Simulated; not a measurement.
# VK3O8C, a composed functional: a self-consistent calculation at fixed positions

Program: an electronic-structure code (development build), plane waves with its own PAW datasets. The cell is strained, with displaced atoms. It was generated, and needn't be a real material.

## Input

Lengths are in Å, energies in eV and positions fractional. Keys for the starting density, mixing and convergence are left out.

```yaml
crystal:
  lattice:
    - [4.43287873, 4.53751335, -0.01481223]
    - [4.44167461, -4.54602823, -0.01869989]
    - [3.01661883, -0.00484428, -4.62010573]
  atoms:
    - { symbol: V, position: [0.42666364, 0.42490926, 0.78269093] }
    - { symbol: K, position: [0.00696844, 0.00884905, 0.71467523] }
    - { symbol: K, position: [0.77503197, 0.31632164, 0.16380571] }
    - { symbol: K, position: [0.33398816, 0.75344748, 0.16022822] }
    - { symbol: O, position: [0.30824994, 0.30492753, 0.12038847] }
    - { symbol: O, position: [0.66101919, 0.67252257, 0.72416104] }
    - { symbol: O, position: [0.68743032, 0.6699666, 0.32886447] }
    - { symbol: O, position: [0.93213359, 0.94932451, 0.30740157] }
    - { symbol: O, position: [0.44042789, 0.17115391, 0.70150464] }
    - { symbol: O, position: [0.16072395, 0.4306819, 0.71540643] }
    - { symbol: O, position: [0.63313279, 0.23095199, 0.73528475] }
    - { symbol: O, position: [0.20227627, 0.64147601, 0.78212134] }
    - { symbol: C, position: [0.76133554, 0.7369193, 0.46172921] }
kpoints:
  mp_grid: { grid: [3, 3, 4], shift: [0.0, 0.5, 0.5] }
magnetization:
  spin_polarized: false
scf:
  occupations: { method: fermi_dirac, width: 0.0547 }
  lower_state_search: "off"
hamiltonian:
  pseudopotentials: { kind: paw }
  xc: { exchange: rpbe, correlation: pbe }
basis:
  ecutwfc: 420
```

## Result

- Free energy: -12348.6725 eV per cell, -949.8979 eV per atom (its zero depends on the PAW datasets)
- Energy extrapolated to zero smearing: -12348.6725 eV per cell
- Valence electrons: 92
- k-points at the start of the run: 18
- Spin: not polarised

Electrons near each atom are the smooth valence density's integral over a sphere (radii in Å: V 1.40, K 1.40, O 0.95, C 1.06). The spheres may overlap, only waves up to 11 Å⁻¹ are summed, and the values aren't ionic charges.

| Atom | Electrons |
|---|---|
| V 1 | 14.98 |
| K 2 | 7.87 |
| K 3 | 7.90 |
| K 4 | 7.86 |
| O 5 | 5.81 |
| O 6 | 6.11 |
| O 7 | 6.12 |
| O 8 | 5.78 |
| O 9 | 5.87 |
| O 10 | 5.63 |
| O 11 | 5.89 |
| O 12 | 5.59 |
| C 13 | 6.23 |

Long-wave Fourier components of the smooth valence density, as its integral over the cell times exp(-iG·r), in electrons:

| h k l | d, Å | Re | Im |
|---|---|---|---|
| 0 1 0 | 5.746 | -12.6 | -3.71 |
| 1 0 0 | 5.740 | -11.0 | -2.06 |
| 0 1 1 | 4.707 | 5.01 | -16.3 |
| 1 0 1 | 4.699 | 7.10 | -19.6 |
| 0 0 1 | 4.609 | 1.39 | 16.9 |
| 1 -1 0 | 4.542 | 18.4 | 0.24 |
| 1 1 1 | 4.245 | -12.3 | 1.89 |
| 1 1 0 | 3.706 | 11.7 | 12.6 |
| 1 -1 -1 | 3.236 | -9.58 | -3.66 |
| 1 -1 1 | 3.233 | -6.71 | 7.40 |
| 0 2 1 | 3.104 | 3.08 | 18.6 |
| 2 0 1 | 3.098 | 8.69 | 21.9 |
| 1 0 -1 | 3.021 | -13.6 | -0.87 |
| 0 1 -1 | 3.021 | -14.3 | 1.96 |

This state isn't known to be the ground state.
